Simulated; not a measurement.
# Na2N2O6, r2SCAN: a self-consistent calculation at fixed positions

Program: an electronic-structure code (development build), plane waves with its own PAW datasets. The cell is a known structure type with other elements put in, at an estimated volume, with no exact symmetry. It was generated, and needn't be a real material.

## Input

Lengths are in Å, energies in eV and positions fractional. Keys for the starting density, mixing and convergence are left out.

```yaml
crystal:
  lattice:
    - [5.11336272, -0.05561031, -0.04378322]
    - [-2.60484152, 4.27655902, -0.05916815]
    - [-2.62115208, 1.34054612, 5.51289019]
  atoms:
    - { symbol: Na, position: [0.004046, 0.994045, 0.016903] }
    - { symbol: Na, position: [0.518631, 0.472004, 0.50731] }
    - { symbol: "N", position: [0.275333, 0.782399, 0.750996] }
    - { symbol: "N", position: [0.756211, 0.254192, 0.244173] }
    - { symbol: O, position: [0.49699, 0.762417, 0.754595] }
    - { symbol: O, position: [0.268402, 0.013829, 0.767595] }
    - { symbol: O, position: [0.000777, 0.48689, 0.769494] }
    - { symbol: O, position: [0.512244, 0.242377, 0.258136] }
    - { symbol: O, position: [0.759383, 0.010642, 0.254187] }
    - { symbol: O, position: [0.99733, 0.469344, 0.246276] }
kpoints:
  mp_grid: { grid: [4, 4, 3], shift: [0.0, 0.0, 0.0] }
magnetization:
  spin_polarized: false
scf:
  occupations: { method: fermi_dirac }
  lower_state_search: "off"
hamiltonian:
  pseudopotentials: { kind: paw }
  xc: r2scan
basis:
  ecutwfc: 500
```

## Result

- Free energy: -7151.1212 eV per cell, -715.1121 eV per atom (its zero depends on the PAW datasets)
- Energy extrapolated to zero smearing: -7151.1212 eV per cell
- Valence electrons: 64
- k-points at the start of the run: 26
- Spin: not polarised

Electrons near each atom are the smooth valence density's integral over a sphere (radii in Å: Na 1.40, N 1.02, O 0.95). The spheres may overlap, only waves up to 11 Å⁻¹ are summed, and the values aren't ionic charges.

| Atom | Electrons |
|---|---|
| Na 1 | 8.39 |
| Na 2 | 8.39 |
| N 3 | 6.70 |
| N 4 | 7.45 |
| O 5 | 6.16 |
| O 6 | 6.06 |
| O 7 | 5.76 |
| O 8 | 6.04 |
| O 9 | 6.16 |
| O 10 | 6.34 |

Long-wave Fourier components of the smooth valence density, as its integral over the cell times exp(-iG·r), in electrons:

| h k l | d, Å | Re | Im |
|---|---|---|---|
| 0 0 1 | 5.514 | 1.30 | -0.57 |
| 1 -1 -1 | 4.269 | -1.40 | 2.00 |
| 1 0 0 | 4.159 | -0.58 | 1.13 |
| 0 1 0 | 4.151 | 1.41 | -3.35 |
| 1 -1 0 | 3.908 | -3.97 | -1.33 |
| 1 0 -1 | 3.897 | -2.09 | 0.90 |
| 0 1 1 | 3.720 | -2.89 | 1.34 |
| 0 1 -1 | 3.021 | 27.8 | 1.94 |
| 1 -1 -2 | 3.015 | 27.9 | -0.73 |
| 1 0 1 | 2.942 | 28.6 | -3.81 |
| 0 0 2 | 2.757 | -17.7 | 0.49 |
| 1 0 -2 | 2.675 | -0.37 | 0.86 |
| 1 -1 1 | 2.655 | 0.16 | 0.93 |
| 0 1 2 | 2.563 | -1.01 | 0.45 |

This state isn't known to be the ground state.
